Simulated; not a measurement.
# Cr4S8, r2SCAN: a self-consistent calculation at fixed positions

Program: an electronic-structure code (development build), plane waves with its own PAW datasets. The cell is a known structure type with other elements put in, at an estimated volume. It was generated, and needn't be a real material.

## Input

Lengths are in Å, energies in eV and positions fractional. Keys for the starting density, mixing and convergence are left out.

```yaml
crystal:
  lattice:
    - [3.3698919, 0.0, 5.38982661]
    - [0.0, 4.4398567, 0.0]
    - [3.3698919, 0.0, -5.38982661]
  atoms:
    - { symbol: Cr, position: [0.0, 0.0, 0.0] }
    - { symbol: Cr, position: [0.5, 0.0, 0.5] }
    - { symbol: Cr, position: [0.0, 0.5, 0.5] }
    - { symbol: Cr, position: [0.5, 0.5, 0.0] }
    - { symbol: S, position: [0.1875, 0.203, 0.8125] }
    - { symbol: S, position: [0.6875, 0.203, 0.3125] }
    - { symbol: S, position: [0.1875, 0.297, 0.3125] }
    - { symbol: S, position: [0.6875, 0.297, 0.8125] }
    - { symbol: S, position: [0.3125, 0.797, 0.6875] }
    - { symbol: S, position: [0.8125, 0.797, 0.1875] }
    - { symbol: S, position: [0.3125, 0.703, 0.1875] }
    - { symbol: S, position: [0.8125, 0.703, 0.6875] }
kpoints:
  mp_grid: { grid: [3, 4, 3], shift: [0.0, 0.5, 0.0] }
magnetization:
  spin_polarized: true
scf:
  occupations: { method: cold, width: 0.0521 }
hamiltonian:
  pseudopotentials: { kind: paw }
  xc: r2scan
basis:
  ecutwfc: 500
```

## Result

- Free energy: -20784.1142 eV per cell, -1732.0095 eV per atom (its zero depends on the PAW datasets)
- Energy extrapolated to zero smearing: -20784.1138 eV per cell
- Valence electrons: 104
- k-points at the start of the run: 8
- Spin: collinear
- Total spin moment of the cell: about 8.0 μB

Electrons near each atom are the smooth valence density's integral over a sphere (radii in Å: Cr 1.40, S 1.32). The spheres may overlap, only waves up to 11 Å⁻¹ are summed, and the values aren't ionic charges. The spin moments are the program's own, from other spheres that don't overlap.

| Atom | Electrons | Spin moment, μB |
|---|---|---|
| Cr 1 | 14.33 | 2.00 |
| Cr 2 | 14.33 | 2.00 |
| Cr 3 | 14.33 | 2.00 |
| Cr 4 | 14.33 | 2.00 |
| S 5 | 5.76 | -0.12 |
| S 6 | 5.76 | -0.12 |
| S 7 | 5.76 | -0.12 |
| S 8 | 5.76 | -0.12 |
| S 9 | 5.76 | -0.12 |
| S 10 | 5.76 | -0.12 |
| S 11 | 5.76 | -0.12 |
| S 12 | 5.76 | -0.12 |

Long-wave Fourier components of the smooth valence density, as the integral over the cell of the density times exp(-iG·r), in electrons:

| h k l | d, Å | Re | Im |
|---|---|---|---|
| 1 1 -1 | 3.427 | 35.7 | 0.00 |
| 1 -1 -1 | 3.427 | 35.7 | 0.00 |
| 0 0 2 | 2.857 | 23.0 | 0.00 |
| 2 0 0 | 2.857 | 23.0 | 0.00 |
| 2 0 -2 | 2.695 | 34.8 | 0.00 |
| 1 1 1 | 2.684 | 39.6 | 0.00 |
| 1 -1 1 | 2.684 | 39.6 | 0.00 |
| 0 1 2 | 2.403 | 8.78 | 0.00 |
| 0 1 -2 | 2.403 | -8.78 | 0.00 |
| 2 1 0 | 2.403 | -8.78 | 0.00 |
| 2 -1 0 | 2.403 | 8.78 | 0.00 |
| 2 1 -2 | 2.304 | 11.0 | 0.00 |
| 2 -1 -2 | 2.304 | -11.0 | 0.00 |
| 0 2 0 | 2.220 | 20.6 | 0.00 |

This state isn't known to be the ground state.
